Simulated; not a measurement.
# Lu2V2O8, PBE +U: a self-consistent calculation at fixed positions

Program: an electronic-structure code (development build), plane waves with its own PAW datasets. The cell matches entry 9013527 of the Crystallography Open Database, at 1.026 times its volume per atom.

## Input

Lengths are in Å, energies in eV and positions fractional. Keys for the starting density, mixing and convergence are left out.

```yaml
crystal:
  lattice:
    - [-3.55323332, 3.55323332, 3.17483167]
    - [3.55323332, -3.55323332, 3.17483167]
    - [3.55323332, 3.55323332, -3.17483167]
  atoms:
    - { symbol: Lu, position: [0.875, 0.125, 0.75] }
    - { symbol: Lu, position: [0.125, 0.875, 0.25] }
    - { symbol: V, position: [0.625, 0.375, 0.25] }
    - { symbol: V, position: [0.375, 0.625, 0.75] }
    - { symbol: O, position: [0.6467, 0.2088, 0.4379] }
    - { symbol: O, position: [0.2088, 0.2709, 0.5621] }
    - { symbol: O, position: [0.2709, 0.2088, 0.0621] }
    - { symbol: O, position: [0.2088, 0.6467, 0.9379] }
    - { symbol: O, position: [0.3533, 0.7912, 0.5621] }
    - { symbol: O, position: [0.7912, 0.3533, 0.0621] }
    - { symbol: O, position: [0.7291, 0.7912, 0.9379] }
    - { symbol: O, position: [0.7912, 0.7291, 0.4379] }
kpoints:
  mp_grid: { grid: [4, 4, 4], shift: [0.0, 0.0, 0.0] }
magnetization:
  spin_polarized: true
scf:
  occupations: { method: fermi_dirac }
hamiltonian:
  pseudopotentials: { kind: paw }
  xc: pbe
  hubbard:
    projectors: all-electron-ortho-atomic
    sites: [{ species: V, l: d, u_eff: 4.05 }]
basis:
  ecutwfc: 420
```

## Result

- Free energy: -39836.1600 eV per cell, -3319.6800 eV per atom (its zero depends on the PAW datasets)
- Energy extrapolated to zero smearing: -39836.1600 eV per cell
- Valence electrons: 124
- k-points at the start of the run: 13
- Spin: collinear, with every site's spin moment under 0.01 μB

Electrons near each atom are the smooth valence density's integral over a sphere (radii in Å: Lu 1.40, V 1.40, O 0.95). The spheres may overlap, only waves up to 11 Å⁻¹ are summed, and the values aren't ionic charges.

| Atom | Electrons |
|---|---|
| Lu 1 | 22.82 |
| Lu 2 | 22.82 |
| V 3 | 14.92 |
| V 4 | 14.92 |
| O 5 | 5.76 |
| O 6 | 5.76 |
| O 7 | 5.76 |
| O 8 | 5.76 |
| O 9 | 5.76 |
| O 10 | 5.76 |
| O 11 | 5.76 |
| O 12 | 5.76 |

Long-wave Fourier components of the smooth valence density, as its integral over the cell times exp(-iG·r), in electrons:

| h k l | d, Å | Re | Im |
|---|---|---|---|
| 0 1 0 | 4.735 | 12.4 | 0.00 |
| 0 1 -1 | 4.735 | -12.4 | 0.00 |
| 1 0 0 | 4.735 | 12.4 | 0.00 |
| 1 0 -1 | 4.735 | 12.4 | 0.00 |
| 1 -1 1 | 3.553 | -61.0 | 0.00 |
| 1 -1 -1 | 3.553 | 61.0 | 0.00 |
| 0 1 1 | 2.842 | 2.92 | 0.00 |
| 0 1 -2 | 2.842 | -2.92 | 0.00 |
| 1 0 1 | 2.842 | -2.92 | 0.00 |
| 1 0 -2 | 2.842 | -2.92 | 0.00 |
| 1 -2 0 | 2.842 | -2.92 | 0.00 |
| 1 -2 1 | 2.842 | -2.92 | 0.00 |
| 2 -1 0 | 2.842 | -2.92 | 0.00 |
| 2 -1 -1 | 2.842 | 2.92 | 0.00 |

This state isn't known to be the ground state.
